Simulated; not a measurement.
# Ir5Th, r2SCAN: a self-consistent calculation at fixed positions

Program: an electronic-structure code (development build), plane waves with its own PAW datasets. The cell is strained, with displaced atoms. It was generated, and needn't be a real material.

## Input

Lengths are in Å, energies in eV and positions fractional. Keys for the starting density, mixing and convergence are left out.

```yaml
crystal:
  lattice:
    - [5.467518, -0.006886, -0.013759]
    - [-2.739723, 4.753029, 0.020658]
    - [-0.011014, 0.012735, 4.418174]
  atoms:
    - { symbol: Ir, position: [0.496623, 0.975869, 0.514781] }
    - { symbol: Ir, position: [0.517501, 0.518269, 0.486254] }
    - { symbol: Ir, position: [0.007795, 0.475103, 0.498285] }
    - { symbol: Ir, position: [0.341096, 0.66341, 0.022086] }
    - { symbol: Ir, position: [0.667165, 0.355771, 0.992802] }
    - { symbol: Th, position: [0.009746, 0.011138, 0.976733] }
kpoints:
  mp_grid: { grid: [4, 4, 4], shift: [0.5, 0.5, 0.5] }
magnetization:
  spin_polarized: false
scf:
  occupations: { method: gaussian, width: 0.0202 }
  lower_state_search: "off"
hamiltonian:
  pseudopotentials: { kind: paw }
  xc: r2scan
basis:
  ecutwfc: 500
```

## Result

- Free energy: -72990.0863 eV per cell, -12165.0144 eV per atom (its zero depends on the PAW datasets)
- Energy extrapolated to zero smearing: -72990.0851 eV per cell
- Valence electrons: 97
- k-points at the start of the run: 32
- Spin: not polarised

Electrons near each atom are the smooth valence density's integral over a sphere (radii in Å: Ir 1.40, Th 1.40). The spheres may overlap, only waves up to 11 Å⁻¹ are summed, and the values aren't ionic charges.

| Atom | Electrons |
|---|---|
| Ir 1 | 16.00 |
| Ir 2 | 16.09 |
| Ir 3 | 16.00 |
| Ir 4 | 16.10 |
| Ir 5 | 16.00 |
| Th 6 | 8.42 |

Long-wave Fourier components of the smooth valence density, as its integral over the cell times exp(-iG·r), in electrons:

| h k l | d, Å | Re | Im |
|---|---|---|---|
| 0 1 0 | 4.750 | -21.6 | 1.89 |
| 1 -1 0 | 4.744 | -17.0 | 4.29 |
| 1 0 0 | 4.734 | -20.3 | 0.46 |
| 0 0 1 | 4.418 | -6.31 | -0.27 |
| 1 -1 -1 | 3.245 | 4.31 | -3.31 |
| 0 1 1 | 3.244 | 4.46 | 2.31 |
| 1 0 -1 | 3.232 | 5.27 | -1.33 |
| 1 0 1 | 3.228 | 2.20 | 0.72 |
| 0 1 -1 | 3.226 | 1.13 | -3.95 |
| 1 -1 1 | 3.221 | 7.61 | -4.64 |
| 1 -2 0 | 2.743 | 11.3 | 0.21 |
| 1 1 0 | 2.737 | 11.6 | -6.50 |
| 2 -1 0 | 2.734 | 11.9 | 2.26 |
| 0 2 0 | 2.375 | 18.2 | 3.25 |

This state isn't known to be the ground state.
